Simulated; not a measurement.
# Rh, PBE0: a self-consistent calculation at fixed positions

Program: an electronic-structure code (development build), plane waves with its own PAW datasets. The system is an isolated atom, molecule or cluster in a periodic box.

## Input

Lengths are in Å, energies in eV and positions fractional. Keys for the starting density, mixing and convergence are left out.

```yaml
crystal:
  lattice:
    - [8.326028, 0.0, 0.0]
    - [0.0, 8.750992, 0.0]
    - [0.0, 0.0, 8.786893]
  atoms:
    - { symbol: Rh, position: [0.5, 0.5, 0.5], spin: 3.0 }
kpoints:
  mp_grid: { grid: [1, 1, 1], shift: [0, 0, 0] }
magnetization:
  spin_polarized: true
scf:
  occupations: { method: gaussian, width: 0.1882 }
hamiltonian:
  pseudopotentials: { kind: paw }
  xc: pbe0
basis:
  ecutwfc: 420
```

## Result

- Free energy: -6399.8153 eV per cell, -6399.8153 eV per atom (its zero depends on the PAW datasets)
- Energy extrapolated to zero smearing: -6399.8153 eV per cell
- Valence electrons: 17
- k-points at the start of the run: 1
- Spin: collinear
- Total spin moment of the cell: about 3.0 μB

Electrons near each atom are the smooth valence density's integral over a sphere (radii in Å: Rh 1.40). The spheres may overlap, only waves up to 11 Å⁻¹ are summed, and the values aren't ionic charges. The spin moments are the program's own, from other spheres that don't overlap.

| Atom | Electrons | Spin moment, μB |
|---|---|---|
| Rh 1 | 15.59 | 2.98 |

Long-wave Fourier components of the smooth valence density, as its integral over the cell times exp(-iG·r), in electrons:

| h k l | d, Å | Re | Im |
|---|---|---|---|
| 0 0 1 | 8.787 | -15.9 | 0.00 |
| 0 1 0 | 8.751 | -15.9 | 0.00 |
| 1 0 0 | 8.326 | -15.8 | 0.00 |
| 0 1 1 | 6.200 | 15.0 | 0.00 |
| 0 1 -1 | 6.200 | 15.0 | 0.00 |
| 1 0 1 | 6.044 | 14.9 | 0.00 |
| 1 0 -1 | 6.044 | 14.9 | 0.00 |
| 1 1 0 | 6.032 | 14.9 | 0.00 |
| 1 -1 0 | 6.032 | 14.9 | 0.00 |
| 1 1 1 | 4.973 | -14.1 | 0.00 |
| 1 1 -1 | 4.973 | -14.1 | 0.00 |
| 1 -1 1 | 4.973 | -14.1 | 0.00 |
| 1 -1 -1 | 4.973 | -14.1 | 0.00 |
| 0 0 2 | 4.393 | 13.4 | 0.00 |

This state isn't known to be the ground state.
